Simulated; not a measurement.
# LaGa4Zr2, r2SCAN: a self-consistent calculation at fixed positions

Program: an electronic-structure code (development build), plane waves with its own PAW datasets. The cell is a known structure type with other elements put in, at an estimated volume. It was generated, and needn't be a real material.

## Input

Lengths are in Å, energies in eV and positions fractional. Keys for the starting density, mixing and convergence are left out.

```yaml
crystal:
  lattice:
    - [-3.490863, 3.490863, 2.852189]
    - [3.490863, -3.490863, 2.852189]
    - [3.490863, 3.490863, -2.852189]
  atoms:
    - { symbol: La, position: [0.0, 0.0, 0.0] }
    - { symbol: Ga, position: [0.303, 0.303, 0.606] }
    - { symbol: Ga, position: [0.303, 0.697, 0.0] }
    - { symbol: Ga, position: [0.697, 0.697, 0.394] }
    - { symbol: Ga, position: [0.697, 0.303, 0.0] }
    - { symbol: Zr, position: [0.75, 0.25, 0.5] }
    - { symbol: Zr, position: [0.25, 0.75, 0.5] }
kpoints:
  mp_grid: { grid: [4, 4, 4], shift: [0.5, 0.5, 0.5] }
magnetization:
  spin_polarized: false
scf:
  occupations: { method: fermi_dirac }
  lower_state_search: "off"
hamiltonian:
  pseudopotentials: { kind: paw }
  xc: r2scan
basis:
  ecutwfc: 500
```

## Result

- Free energy: -29819.9520 eV per cell, -4259.9931 eV per atom (its zero depends on the PAW datasets)
- Energy extrapolated to zero smearing: -29819.8725 eV per cell
- Valence electrons: 87
- k-points at the start of the run: 11
- Spin: not polarised

Electrons near each atom are the smooth valence density's integral over a sphere (radii in Å: La 1.40, Ga 1.40, Zr 1.40). The spheres may overlap, only waves up to 11 Å⁻¹ are summed, and the values aren't ionic charges.

| Atom | Electrons |
|---|---|
| La 1 | 8.23 |
| Ga 2 | 12.14 |
| Ga 3 | 12.14 |
| Ga 4 | 12.14 |
| Ga 5 | 12.14 |
| Zr 6 | 10.09 |
| Zr 7 | 10.09 |

Long-wave Fourier components of the smooth valence density, as its integral over the cell times exp(-iG·r), in electrons:

| h k l | d, Å | Re | Im |
|---|---|---|---|
| 0 0 1 | 4.937 | -6.02 | 0.00 |
| 1 -1 0 | 4.937 | -6.02 | 0.00 |
| 1 0 -1 | 4.417 | -7.46 | 0.00 |
| 0 1 0 | 4.417 | -7.46 | 0.00 |
| 0 1 -1 | 4.417 | -7.46 | 0.00 |
| 1 0 0 | 4.417 | -7.46 | 0.00 |
| 1 -1 1 | 3.491 | -12.1 | 0.00 |
| 1 -1 -1 | 3.491 | -12.1 | 0.00 |
| 1 1 -1 | 2.852 | 28.4 | 0.00 |
| 0 1 1 | 2.739 | 12.1 | 0.00 |
| 0 1 -2 | 2.739 | 12.1 | 0.00 |
| 1 0 1 | 2.739 | 12.1 | 0.00 |
| 1 0 -2 | 2.739 | 12.1 | 0.00 |
| 1 -2 0 | 2.739 | 12.1 | 0.00 |

This state isn't known to be the ground state.
